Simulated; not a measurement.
# Br3In, PBE: a self-consistent calculation at fixed positions

Program: an electronic-structure code (development build), plane waves with its own PAW datasets. The cell is a known structure type with other elements put in, then strained and with its atoms displaced. It was generated, and needn't be a real material.

## Input

Lengths are in Å, energies in eV and positions fractional. Keys for the starting density, mixing and convergence are left out.

```yaml
crystal:
  lattice:
    - [3.712021, 0.076085, -0.041755]
    - [-1.790119, 3.220997, 0.053255]
    - [-0.102256, 0.091555, 8.648768]
  atoms:
    - { symbol: Br, position: [0.021145, 0.027822, 0.001968] }
    - { symbol: Br, position: [0.349587, 0.669142, 0.340977] }
    - { symbol: Br, position: [0.680366, 0.319287, 0.662493] }
    - { symbol: In, position: [0.00012, 0.00086, 0.495224] }
kpoints:
  mp_grid: { grid: [6, 6, 2], shift: [0.0, 0.5, 0.0] }
magnetization:
  spin_polarized: false
scf:
  occupations: { method: fermi_dirac }
  lower_state_search: "off"
hamiltonian:
  pseudopotentials: { kind: paw }
  xc: pbe
basis:
  ecutwfc: 420
```

## Result

- Free energy: -13947.2026 eV per cell, -3486.8006 eV per atom (its zero depends on the PAW datasets)
- Energy extrapolated to zero smearing: -13947.1587 eV per cell
- Valence electrons: 34
- k-points at the start of the run: 36
- Spin: not polarised

Electrons near each atom are the smooth valence density's integral over a sphere (radii in Å: Br 1.40, In 1.40). The spheres may overlap, only waves up to 11 Å⁻¹ are summed, and the values aren't ionic charges.

| Atom | Electrons |
|---|---|
| Br 1 | 5.90 |
| Br 2 | 6.26 |
| Br 3 | 6.20 |
| In 4 | 11.72 |

Long-wave Fourier components of the smooth valence density, as the integral over the cell of the density times exp(-iG·r), in electrons:

| h k l | d, Å | Re | Im |
|---|---|---|---|
| 0 0 1 | 8.646 | -12.0 | -0.35 |
| 0 0 2 | 4.323 | 10.5 | 0.52 |
| 1 0 0 | 3.281 | 8.03 | -0.13 |
| 0 1 0 | 3.256 | 8.30 | -0.72 |
| 1 -1 0 | 3.167 | 7.69 | 0.60 |
| 1 0 -1 | 3.078 | 1.20 | -0.62 |
| 0 1 1 | 3.069 | 1.14 | -0.59 |
| 1 0 1 | 3.058 | -7.37 | -0.37 |
| 0 1 -1 | 3.026 | -7.63 | -0.33 |
| 1 -1 -1 | 3.004 | -7.04 | 0.64 |
| 1 -1 1 | 2.945 | 0.78 | -0.96 |
| 0 0 3 | 2.882 | 0.39 | -0.92 |
| 0 1 2 | 2.628 | 5.96 | -0.10 |
| 1 0 -2 | 2.627 | 6.19 | -0.44 |

This state isn't known to be the ground state.
